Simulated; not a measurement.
# Fe2Cl4Ir2F4, a composed functional: a self-consistent calculation at fixed positions

Program: an electronic-structure code (development build), plane waves with its own PAW datasets. The cell is a stack of two films. It was generated, and needn't be a real material.

## Input

Lengths are in Å, energies in eV and positions fractional. Keys for the starting density, mixing and convergence are left out.

```yaml
crystal:
  lattice:
    - [3.464002, -0.017096, -0.055136]
    - [-0.866333, -6.368917, -0.041316]
    - [-0.162178, 0.089194, 10.256188]
  atoms:
    - { symbol: Fe, position: [0.644584, 0.14796, 0.146438] }
    - { symbol: Fe, position: [0.096185, 0.057423, 0.44085] }
    - { symbol: Cl, position: [0.994126, 0.874566, 0.230606] }
    - { symbol: Cl, position: [0.456337, 0.796468, 0.517414] }
    - { symbol: Cl, position: [0.249033, 0.428937, 0.053242] }
    - { symbol: Cl, position: [0.748683, 0.341619, 0.356672] }
    - { symbol: Ir, position: [0.735155, 0.940723, 0.690177] }
    - { symbol: Ir, position: [0.266081, 0.43221, 0.652005] }
    - { symbol: F, position: [0.687573, 0.250925, 0.688556] }
    - { symbol: F, position: [0.250202, 0.913368, 0.82979] }
    - { symbol: F, position: [0.74434, 0.62359, 0.707516] }
    - { symbol: F, position: [0.149287, 0.4116, 0.882223] }
kpoints:
  mp_grid: { grid: [5, 3, 2], shift: [0.0, 0.0, 0.5] }
magnetization:
  spin_polarized: false
scf:
  occupations: { method: cold, width: 0.0132 }
  lower_state_search: "off"
hamiltonian:
  pseudopotentials: { kind: paw }
  xc:
    exchange: { pbe: { weight: 1.0, kappa: 0.948, mu: 0.1671 } }
    correlation: pbe
basis:
  ecutwfc: 420
```

## Result

- Free energy: -40112.3250 eV per cell, -3342.6937 eV per atom (its zero depends on the PAW datasets)
- Energy extrapolated to zero smearing: -40112.3249 eV per cell
- Valence electrons: 122
- k-points at the start of the run: 15
- Spin: not polarised

Electrons near each atom are the smooth valence density's integral over a sphere (radii in Å: Fe 1.40, Cl 1.28, Ir 1.40, F 0.96). The spheres may overlap, only waves up to 11 Å⁻¹ are summed, and the values aren't ionic charges.

| Atom | Electrons |
|---|---|
| Fe 1 | 15.02 |
| Fe 2 | 15.23 |
| Cl 3 | 6.15 |
| Cl 4 | 6.44 |
| Cl 5 | 6.25 |
| Cl 6 | 6.13 |
| Ir 7 | 15.97 |
| Ir 8 | 15.74 |
| F 9 | 6.74 |
| F 10 | 6.61 |
| F 11 | 6.72 |
| F 12 | 6.64 |

Long-wave Fourier components of the smooth valence density, as its integral over the cell times exp(-iG·r), in electrons:

| h k l | d, Å | Re | Im |
|---|---|---|---|
| 0 0 1 | 10.251 | -19.9 | 20.7 |
| 0 1 0 | 6.372 | 15.3 | -17.3 |
| 0 1 -1 | 5.454 | 2.21 | 8.27 |
| 0 1 1 | 5.371 | -19.8 | -17.2 |
| 0 0 2 | 5.126 | -18.0 | -22.8 |
| 0 1 -2 | 4.028 | 3.88 | -6.94 |
| 0 1 2 | 3.961 | -7.66 | 0.89 |
| 1 0 0 | 3.433 | 1.64 | 2.12 |
| 0 0 3 | 3.417 | 4.30 | -18.9 |
| 1 0 -1 | 3.289 | -9.04 | 3.56 |
| 1 0 1 | 3.223 | -1.23 | -3.79 |
| 1 -1 0 | 3.202 | 2.69 | 12.6 |
| 0 2 0 | 3.186 | 17.3 | 12.6 |
| 1 -1 -1 | 3.076 | -2.27 | -9.12 |

This state isn't known to be the ground state.
